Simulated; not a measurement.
# WNi, a composed functional: a self-consistent calculation at fixed positions

Program: an electronic-structure code (development build), plane waves with its own PAW datasets. The cell is a known structure type with other elements put in, at an estimated volume. It was generated, and needn't be a real material.

## Input

Lengths are in Å, energies in eV and positions fractional. Keys for the starting density, mixing and convergence are left out.

```yaml
crystal:
  lattice:
    - [3.05932, 0.0, 0.0]
    - [-1.52966, 2.649451, 0.0]
    - [0.0, 0.0, 2.986286]
  atoms:
    - { symbol: W, position: [0.0, 0.0, 0.0] }
    - { symbol: Ni, position: [0.66667, 0.33333, 0.5] }
kpoints:
  mp_grid: { grid: [4, 4, 4], shift: [0, 0, 0] }
magnetization:
  spin_polarized: false
scf:
  occupations: { method: gaussian, width: 0.118 }
hamiltonian:
  pseudopotentials: { kind: paw }
  xc:
    exchange: pbe
    correlation: pbe
    exx: [{ coeff: 0.297, omega: 0.648 }, { coeff: 0.048 }]
basis:
  ecutwfc: 420
```

## Result

The hybrid ran on the mesh above. Its free energy and density were then corrected to a 7×7×6 mesh, by adding the change that a PBE run showed between the two meshes.

- Free energy: -16220.0868 eV per cell, -8110.0434 eV per atom (its zero depends on the PAW datasets)
- Valence electrons: 32
- k-points at the start of the run: 12
- Spin: not polarised

Electrons near each atom are the smooth valence density's integral over a sphere (radii in Å: W 1.40, Ni 1.38). The spheres may overlap, only waves up to 11 Å⁻¹ are summed, and the values aren't ionic charges.

| Atom | Electrons |
|---|---|
| W 1 | 13.07 |
| Ni 2 | 19.07 |

Long-wave Fourier components of the smooth valence density, as the integral over the cell of the density times exp(-iG·r), in electrons:

| h k l | d, Å | Re | Im |
|---|---|---|---|
| 0 0 1 | 2.986 | -6.34 | 0.00 |
| 0 1 0 | 2.649 | -0.15 | -11.1 |
| 1 0 0 | 2.649 | -0.15 | 11.1 |
| 1 -1 0 | 2.649 | -0.15 | -11.1 |
| 0 1 1 | 1.982 | 8.98 | 8.98 |
| 0 1 -1 | 1.982 | 8.98 | 8.98 |
| 1 0 1 | 1.982 | 8.98 | -8.98 |
| 1 0 -1 | 1.982 | 8.98 | -8.98 |
| 1 -1 1 | 1.982 | 8.98 | 8.98 |
| 1 -1 -1 | 1.982 | 8.98 | 8.98 |
| 1 1 0 | 1.530 | 9.98 | 0.00 |
| 1 -2 0 | 1.530 | 9.98 | 0.00 |
| 2 -1 0 | 1.530 | 9.98 | 0.00 |
| 0 0 2 | 1.493 | 9.57 | 0.00 |

This state isn't known to be the ground state. Spin polarisation was switched off, and a magnetic state may lie much lower.
